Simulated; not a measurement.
# O8Li2Fe2P2, PBE: a self-consistent calculation at fixed positions

Program: an electronic-structure code (development build), plane waves with its own PAW datasets. The cell is strained, with displaced atoms. It was generated, and needn't be a real material.

## Input

Lengths are in Å, energies in eV and positions fractional. Keys for the starting density, mixing and convergence are left out.

```yaml
crystal:
  lattice:
    - [2.694748, 4.12978, 0.031425]
    - [2.812898, -4.208814, -0.046235]
    - [0.016513, -0.057925, -6.180261]
  atoms:
    - { symbol: O, position: [0.694813, 0.773833, 0.733226] }
    - { symbol: O, position: [0.323735, 0.243855, 0.244595] }
    - { symbol: O, position: [0.759945, 0.678427, 0.250027] }
    - { symbol: O, position: [0.187511, 0.279998, 0.737162] }
    - { symbol: Li, position: [0.664657, 0.285839, 0.757788] }
    - { symbol: Li, position: [0.319731, 0.641259, 0.249182] }
    - { symbol: Fe, position: [0.990282, 0.022678, 0.022319] }
    - { symbol: Fe, position: [0.987926, 0.977536, 0.483812] }
    - { symbol: P, position: [0.316299, 0.592204, 0.744473] }
    - { symbol: P, position: [0.632438, 0.35942, 0.274643] }
    - { symbol: O, position: [0.266654, 0.771782, 0.954241] }
    - { symbol: O, position: [0.756788, 0.236054, 0.451111] }
    - { symbol: O, position: [0.751138, 0.244117, 0.036704] }
    - { symbol: O, position: [0.252827, 0.776143, 0.546891] }
kpoints:
  mp_grid: { grid: [4, 4, 3], shift: [0.0, 0.0, 0.5] }
magnetization:
  spin_polarized: false
scf:
  occupations: { method: fermi_dirac }
  lower_state_search: "off"
hamiltonian:
  pseudopotentials: { kind: paw }
  xc: pbe
basis:
  ecutwfc: 420
```

## Result

- Free energy: -15421.5040 eV per cell, -1101.5360 eV per atom (its zero depends on the PAW datasets)
- Energy extrapolated to zero smearing: -15421.3535 eV per cell
- Valence electrons: 96
- k-points at the start of the run: 26
- Spin: not polarised

Electrons near each atom are the smooth valence density's integral over a sphere (radii in Å: O 0.95, Li 1.40, Fe 1.40, P 1.39). The spheres may overlap, only waves up to 11 Å⁻¹ are summed, and the values aren't ionic charges.

| Atom | Electrons |
|---|---|
| O 1 | 5.69 |
| O 2 | 6.06 |
| O 3 | 5.95 |
| O 4 | 5.96 |
| Li 5 | 3.38 |
| Li 6 | 3.32 |
| Fe 7 | 15.54 |
| Fe 8 | 15.70 |
| P 9 | 8.46 |
| P 10 | 10.17 |
| O 11 | 5.74 |
| O 12 | 5.96 |
| O 13 | 5.76 |
| O 14 | 5.83 |

Long-wave Fourier components of the smooth valence density, as its integral over the cell times exp(-iG·r), in electrons:

| h k l | d, Å | Re | Im |
|---|---|---|---|
| 0 0 1 | 6.179 | -1.27 | -3.26 |
| 0 1 0 | 4.655 | 20.6 | -1.60 |
| 1 0 0 | 4.535 | 19.5 | 2.01 |
| 1 -1 0 | 4.168 | 19.5 | 2.49 |
| 0 1 1 | 3.745 | -5.75 | -4.37 |
| 0 1 -1 | 3.692 | 5.29 | -3.27 |
| 1 0 -1 | 3.667 | -6.61 | 0.32 |
| 1 0 1 | 3.646 | 5.60 | -1.17 |
| 1 -1 -1 | 3.485 | 8.44 | 7.04 |
| 1 -1 1 | 3.426 | -10.6 | -0.96 |
| 0 0 2 | 3.090 | 13.1 | -1.73 |
| 1 1 0 | 2.753 | 27.6 | 0.19 |
| 0 1 2 | 2.592 | 26.5 | -0.12 |
| 1 0 -2 | 2.561 | 25.0 | 2.44 |

This state isn't known to be the ground state.
